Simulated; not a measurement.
# NaO2In, r2SCAN: a self-consistent calculation at fixed positions

Program: an electronic-structure code (development build), plane waves with its own PAW datasets. The cell is a known structure type with other elements put in, then strained and with its atoms displaced. It was generated, and needn't be a real material. It carries a charge of -1 e.

## Input

Lengths are in Å, energies in eV and positions fractional. Keys for the starting density, mixing and convergence are left out.

```yaml
crystal:
  lattice:
    - [1.643614, 2.882092, -0.014386]
    - [-1.591507, 2.852007, -0.014209]
    - [-0.017708, -1.94307, 6.402519]
  atoms:
    - { symbol: Na, position: [0.017317, 0.983451, 0.010405], spin: 0.25 }
    - { symbol: O, position: [0.111099, 0.133137, 0.328066], spin: 0.25 }
    - { symbol: O, position: [0.850523, 0.907569, 0.648644], spin: 0.25 }
    - { symbol: In, position: [0.449097, 0.51303, 0.504121], spin: 0.25 }
kpoints:
  mp_grid: { grid: [6, 6, 3], shift: [0.0, 0.0, 0.5] }
magnetization:
  spin_polarized: true
scf:
  occupations: { method: fermi_dirac, width: 0.0307 }
hamiltonian:
  pseudopotentials: { kind: paw }
  xc: r2scan
basis:
  ecutwfc: 500
total_charge: -1.0
```

## Result

- Free energy: -8229.5578 eV per cell, -2057.3895 eV per atom (its zero depends on the PAW datasets)
- Energy extrapolated to zero smearing: -8229.5568 eV per cell
- Valence electrons: 35
- k-points at the start of the run: 56
- Spin: collinear, with every site's spin moment under 0.01 μB

Electrons near each atom are the smooth valence density's integral over a sphere (radii in Å: Na 1.40, O 0.95, In 1.40). The spheres may overlap, only waves up to 11 Å⁻¹ are summed, and the values aren't ionic charges.

| Atom | Electrons |
|---|---|
| Na 1 | 8.70 |
| O 2 | 5.80 |
| O 3 | 5.83 |
| In 4 | 11.96 |

Long-wave Fourier components of the smooth valence density, as the integral over the cell of the density times exp(-iG·r), in electrons:

| h k l | d, Å | Re | Im |
|---|---|---|---|
| 0 0 1 | 6.393 | -9.02 | -0.71 |
| 0 0 2 | 3.196 | 10.7 | -1.85 |
| 1 1 -1 | 2.839 | 6.80 | -2.05 |
| 1 0 0 | 2.807 | 5.62 | -2.21 |
| 0 1 0 | 2.764 | 5.94 | 0.40 |
| 1 1 0 | 2.739 | 13.5 | 1.57 |
| 1 0 -1 | 2.726 | 15.1 | 2.17 |
| 0 1 -1 | 2.687 | 14.3 | 0.44 |
| 1 1 -2 | 2.471 | 4.88 | 3.68 |
| 1 0 1 | 2.438 | 4.38 | -0.72 |
| 0 1 1 | 2.410 | 4.75 | -0.04 |
| 1 0 -2 | 2.288 | -6.51 | -1.79 |
| 1 1 1 | 2.285 | -6.17 | -2.03 |
| 0 1 -2 | 2.264 | -6.42 | 3.30 |

This state isn't known to be the ground state.
